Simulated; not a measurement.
# NiCa2N2, LC-ωPBE: a self-consistent calculation at fixed positions

Program: an electronic-structure code (development build), plane waves with its own PAW datasets. The cell is strained, with displaced atoms. It was generated, and needn't be a real material.

## Input

Lengths are in Å, energies in eV and positions fractional. Keys for the starting density, mixing and convergence are left out.

```yaml
crystal:
  lattice:
    - [0.047169, 3.681817, -0.062278]
    - [3.558448, 0.047169, 0.020465]
    - [1.767877, 1.970796, -6.097802]
  atoms:
    - { symbol: Ni, position: [0.967834, 0.96602, 0.006319], spin: 2.0 }
    - { symbol: Ca, position: [0.351445, 0.333364, 0.336116] }
    - { symbol: Ca, position: [0.652186, 0.665565, 0.703377] }
    - { symbol: "N", position: [0.149661, 0.146591, 0.735745] }
    - { symbol: "N", position: [0.828512, 0.835283, 0.287248] }
kpoints:
  mp_grid: { grid: [5, 5, 3], shift: [0, 0, 0] }
magnetization:
  spin_polarized: true
scf:
  occupations: { method: fermi_dirac }
hamiltonian:
  pseudopotentials: { kind: paw }
  xc: lc_wpbe
basis:
  ecutwfc: 420
```

## Result

- Free energy: -10249.1711 eV per cell, -2049.8342 eV per atom (its zero depends on the PAW datasets)
- Energy extrapolated to zero smearing: -10249.1711 eV per cell
- Valence electrons: 48
- k-points at the start of the run: 38
- Spin: collinear
- Total spin moment of the cell: about 2.0 μB

Electrons near each atom are the smooth valence density's integral over a sphere (radii in Å: Ni 1.38, Ca 1.40, N 1.02). The spheres may overlap, only waves up to 11 Å⁻¹ are summed, and the values aren't ionic charges. The spin moments are the program's own, from other spheres that don't overlap.

| Atom | Electrons | Spin moment, μB |
|---|---|---|
| Ni 1 | 18.80 | 1.22 |
| Ca 2 | 8.52 | 0.02 |
| Ca 3 | 8.48 | 0.02 |
| N 4 | 5.03 | 0.21 |
| N 5 | 4.95 | 0.23 |

Long-wave Fourier components of the smooth valence density, as its integral over the cell times exp(-iG·r), in electrons:

| h k l | d, Å | Re | Im |
|---|---|---|---|
| 0 0 1 | 6.074 | 8.39 | 0.26 |
| 1 0 1 | 3.556 | 14.0 | 3.21 |
| 1 0 0 | 3.488 | 10.9 | 3.27 |
| 0 1 0 | 3.425 | 12.1 | 3.26 |
| 0 1 1 | 3.403 | 12.5 | 3.27 |
| 0 0 2 | 3.037 | -0.67 | 1.80 |
| 1 0 2 | 2.771 | 17.8 | -0.69 |
| 0 1 -1 | 2.689 | 16.7 | 3.74 |
| 1 0 -1 | 2.677 | 16.5 | 3.35 |
| 0 1 2 | 2.656 | 17.2 | -0.25 |
| 1 1 1 | 2.592 | 27.1 | 3.58 |
| 1 -1 0 | 2.524 | 27.6 | -0.20 |
| 1 1 2 | 2.397 | 7.99 | 4.84 |
| 1 1 0 | 2.371 | 4.78 | 4.47 |

This state isn't known to be the ground state.
